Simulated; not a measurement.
# Ga8Ni4, PBE: a self-consistent calculation at fixed positions

Program: an electronic-structure code (development build), plane waves with its own PAW datasets. The cell is a known structure type with other elements put in, at an estimated volume. It was generated, and needn't be a real material.

## Input

Lengths are in Å, energies in eV and positions fractional. Keys for the starting density, mixing and convergence are left out.

```yaml
crystal:
  lattice:
    - [5.754298, 0.0, 0.0]
    - [0.0, 4.767479, 0.0]
    - [2.876633, 0.0, 6.886027]
  atoms:
    - { symbol: Ga, position: [0.8261, 0.1147, 0.5805] }
    - { symbol: Ga, position: [0.6739, 0.6147, 0.9195] }
    - { symbol: Ga, position: [0.1739, 0.8853, 0.4195] }
    - { symbol: Ga, position: [0.3261, 0.3853, 0.0805] }
    - { symbol: Ni, position: [0.7277, 0.4605, 0.4158] }
    - { symbol: Ni, position: [0.7723, 0.9605, 0.0842] }
    - { symbol: Ni, position: [0.2723, 0.5395, 0.5842] }
    - { symbol: Ni, position: [0.2277, 0.0395, 0.9158] }
    - { symbol: Ga, position: [0.5504, 0.7788, 0.6989] }
    - { symbol: Ga, position: [0.9496, 0.2788, 0.8011] }
    - { symbol: Ga, position: [0.4496, 0.2212, 0.3011] }
    - { symbol: Ga, position: [0.0504, 0.7212, 0.1989] }
kpoints:
  mp_grid: { grid: [4, 4, 3], shift: [0.0, 0.0, 0.5] }
magnetization:
  spin_polarized: false
scf:
  occupations: { method: methfessel_paxton, width: 0.0126 }
  lower_state_search: "off"
hamiltonian:
  pseudopotentials: { kind: paw }
  xc: pbe
basis:
  ecutwfc: 420
```

## Result

- Free energy: -53614.1892 eV per cell, -4467.8491 eV per atom (its zero depends on the PAW datasets)
- Energy extrapolated to zero smearing: -53614.1891 eV per cell
- Valence electrons: 176
- k-points at the start of the run: 21
- Spin: not polarised

Electrons near each atom are the smooth valence density's integral over a sphere (radii in Å: Ga 1.40, Ni 1.38). The spheres may overlap, only waves up to 11 Å⁻¹ are summed, and the values aren't ionic charges.

| Atom | Electrons |
|---|---|
| Ga 1 | 12.69 |
| Ga 2 | 12.69 |
| Ga 3 | 12.69 |
| Ga 4 | 12.69 |
| Ni 5 | 17.73 |
| Ni 6 | 17.73 |
| Ni 7 | 17.73 |
| Ni 8 | 17.73 |
| Ga 9 | 12.59 |
| Ga 10 | 12.59 |
| Ga 11 | 12.59 |
| Ga 12 | 12.59 |

Long-wave Fourier components of the smooth valence density, as its integral over the cell times exp(-iG·r), in electrons:

| h k l | d, Å | Re | Im |
|---|---|---|---|
| 1 0 1 | 5.309 | 2.97 | 0.00 |
| 0 1 1 | 3.920 | 21.3 | 0.00 |
| 0 1 -1 | 3.920 | 21.3 | 0.00 |
| 1 0 -1 | 3.589 | 2.46 | 0.00 |
| 1 1 0 | 3.547 | 14.8 | 0.00 |
| 1 -1 0 | 3.547 | 14.8 | 0.00 |
| 1 1 1 | 3.547 | 13.0 | 0.00 |
| 1 -1 1 | 3.547 | -13.0 | 0.00 |
| 0 0 2 | 3.443 | 17.9 | 0.00 |
| 1 1 -1 | 2.867 | -63.4 | 0.00 |
| 1 -1 -1 | 2.867 | 63.4 | 0.00 |
| 1 1 2 | 2.867 | 80.6 | 0.00 |
| 1 -1 2 | 2.867 | 80.6 | 0.00 |
| 0 1 2 | 2.791 | 12.3 | 0.00 |

This state isn't known to be the ground state.
